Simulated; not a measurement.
# Pd3BPr, PBE: a self-consistent calculation at fixed positions

Program: an electronic-structure code (development build), plane waves with its own PAW datasets. The cell is a known structure type with other elements put in, then strained and with its atoms displaced. It was generated, and needn't be a real material.

## Input

Lengths are in Å, energies in eV and positions fractional. Keys for the starting density, mixing and convergence are left out.

```yaml
crystal:
  lattice:
    - [3.856067, 0.090145, 0.081092]
    - [0.090145, 3.866225, -0.052439]
    - [0.10273, -0.066432, 4.893893]
  atoms:
    - { symbol: Pd, position: [0.997635, 0.502857, 0.500852] }
    - { symbol: Pd, position: [0.504845, 0.988932, 0.499487] }
    - { symbol: B, position: [0.513912, 0.501509, 0.668432] }
    - { symbol: Pr, position: [0.009011, 0.997164, 0.000319] }
    - { symbol: Pd, position: [0.500736, 0.497904, 0.106316] }
kpoints:
  mp_grid: { grid: [5, 5, 4], shift: [0.0, 0.5, 0.0] }
magnetization:
  spin_polarized: true
scf:
  occupations: { method: fermi_dirac }
hamiltonian:
  pseudopotentials: { kind: paw }
  xc: pbe
basis:
  ecutwfc: 420
```

## Result

- Free energy: -28011.3950 eV per cell, -5602.2790 eV per atom (its zero depends on the PAW datasets)
- Energy extrapolated to zero smearing: -28011.2974 eV per cell
- Valence electrons: 70
- k-points at the start of the run: 51
- Spin: collinear
- Total spin moment of the cell: about 2.0 μB

Electrons near each atom are the smooth valence density's integral over a sphere (radii in Å: Pd 1.40, B 1.15, Pr 1.40). The spheres may overlap, only waves up to 11 Å⁻¹ are summed, and the values aren't ionic charges. The spin moments are the program's own, from other spheres that don't overlap.

| Atom | Electrons | Spin moment, μB |
|---|---|---|
| Pd 1 | 17.73 | -0.01 |
| Pd 2 | 17.72 | 0.00 |
| B 3 | 3.21 | -0.01 |
| Pr 4 | 10.64 | 1.94 |
| Pd 5 | 17.72 | -0.03 |

Long-wave Fourier components of the smooth valence density, as its integral over the cell times exp(-iG·r), in electrons:

| h k l | d, Å | Re | Im |
|---|---|---|---|
| 0 0 1 | 4.889 | -10.3 | -7.37 |
| 0 1 0 | 3.862 | -7.99 | 1.18 |
| 1 0 0 | 3.850 | -7.96 | 0.42 |
| 1 0 1 | 3.090 | -2.96 | 5.27 |
| 0 1 -1 | 3.074 | -2.74 | -7.01 |
| 0 1 1 | 2.989 | -3.00 | 4.80 |
| 1 0 -1 | 2.964 | -2.89 | -6.88 |
| 1 1 0 | 2.794 | -4.67 | -0.63 |
| 1 -1 0 | 2.664 | -4.64 | 0.07 |
| 0 0 2 | 2.445 | 24.9 | -10.2 |
| 1 1 1 | 2.437 | 30.2 | -4.83 |
| 1 1 -1 | 2.415 | 29.7 | 5.42 |
| 1 -1 1 | 2.389 | 29.3 | -6.05 |
| 1 -1 -1 | 2.292 | 27.8 | 3.92 |

This state isn't known to be the ground state. An open f shell has many self-consistent states, and a run often ends in a higher one.
